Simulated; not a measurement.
# Ni3RuW, a composed functional: a self-consistent calculation at fixed positions

Program: an electronic-structure code (development build), plane waves with its own PAW datasets. The cell is a crystal's, with a point defect. It was generated, and needn't be a real material.

## Input

Lengths are in Å, energies in eV and positions fractional. Keys for the starting density, mixing and convergence are left out.

```yaml
crystal:
  lattice:
    - [-0.055564, -0.058487, 3.583052]
    - [2.881839, -2.926898, 1.793883]
    - [2.938084, 2.927579, -1.883492]
  atoms:
    - { symbol: Ni, position: [0.389451, 0.794512, 0.592524], spin: 2.0 }
    - { symbol: Ni, position: [0.202315, 0.406446, 0.8057], spin: 2.0 }
    - { symbol: Ni, position: [0.587761, 0.195811, 0.395351], spin: 2.0 }
    - { symbol: Ru, position: [0.799783, 0.596886, 0.205215], spin: 2.0 }
    - { symbol: W, position: [0.999509, 0.995828, 0.997155], spin: 1.0 }
kpoints:
  mp_grid: { grid: [6, 5, 5], shift: [0, 0, 0] }
magnetization:
  spin_polarized: true
scf:
  occupations: { method: cold, width: 0.1241 }
hamiltonian:
  pseudopotentials: { kind: paw }
  xc:
    exchange: pbe
    correlation: pbe
    exx: { coeff: 0.259, omega: 0.261 }
basis:
  ecutwfc: 420
```

## Result

- Free energy: -33778.5827 eV per cell, -6755.7165 eV per atom (its zero depends on the PAW datasets)
- Energy extrapolated to zero smearing: -33778.5838 eV per cell
- Valence electrons: 84
- k-points at the start of the run: 76
- Spin: collinear
- Total spin moment of the cell: about 2.5 μB

Electrons near each atom are the smooth valence density's integral over a sphere (radii in Å: Ni 1.38, Ru 1.40, W 1.40). The spheres may overlap, only waves up to 11 Å⁻¹ are summed, and the values aren't ionic charges. The spin moments are the program's own, from other spheres that don't overlap.

| Atom | Electrons | Spin moment, μB |
|---|---|---|
| Ni 1 | 18.10 | 0.90 |
| Ni 2 | 18.19 | 0.42 |
| Ni 3 | 18.10 | 0.88 |
| Ru 4 | 15.63 | 0.52 |
| W 5 | 12.69 | -0.07 |

Long-wave Fourier components of the smooth valence density, as its integral over the cell times exp(-iG·r), in electrons:

| h k l | d, Å | Re | Im |
|---|---|---|---|
| 0 1 0 | 4.106 | -3.69 | -1.07 |
| 0 0 1 | 4.104 | -6.64 | 2.07 |
| 1 0 -1 | 3.092 | -2.86 | -2.66 |
| 1 1 -1 | 3.091 | -6.52 | 2.52 |
| 1 1 0 | 3.008 | -2.71 | 3.85 |
| 1 0 0 | 3.002 | -7.79 | -5.43 |
| 0 1 1 | 2.909 | -8.32 | -5.40 |
| 0 1 -1 | 2.897 | -3.05 | 2.11 |
| 1 0 -2 | 2.147 | -3.50 | 1.76 |
| 1 1 -2 | 2.144 | 44.0 | 1.28 |
| 1 -1 -1 | 2.117 | 43.3 | 0.66 |
| 1 2 -1 | 2.116 | -9.23 | -6.12 |
| 1 2 0 | 2.091 | 42.7 | 2.32 |
| 1 -1 0 | 2.085 | -8.29 | 3.68 |

This state isn't known to be the ground state.
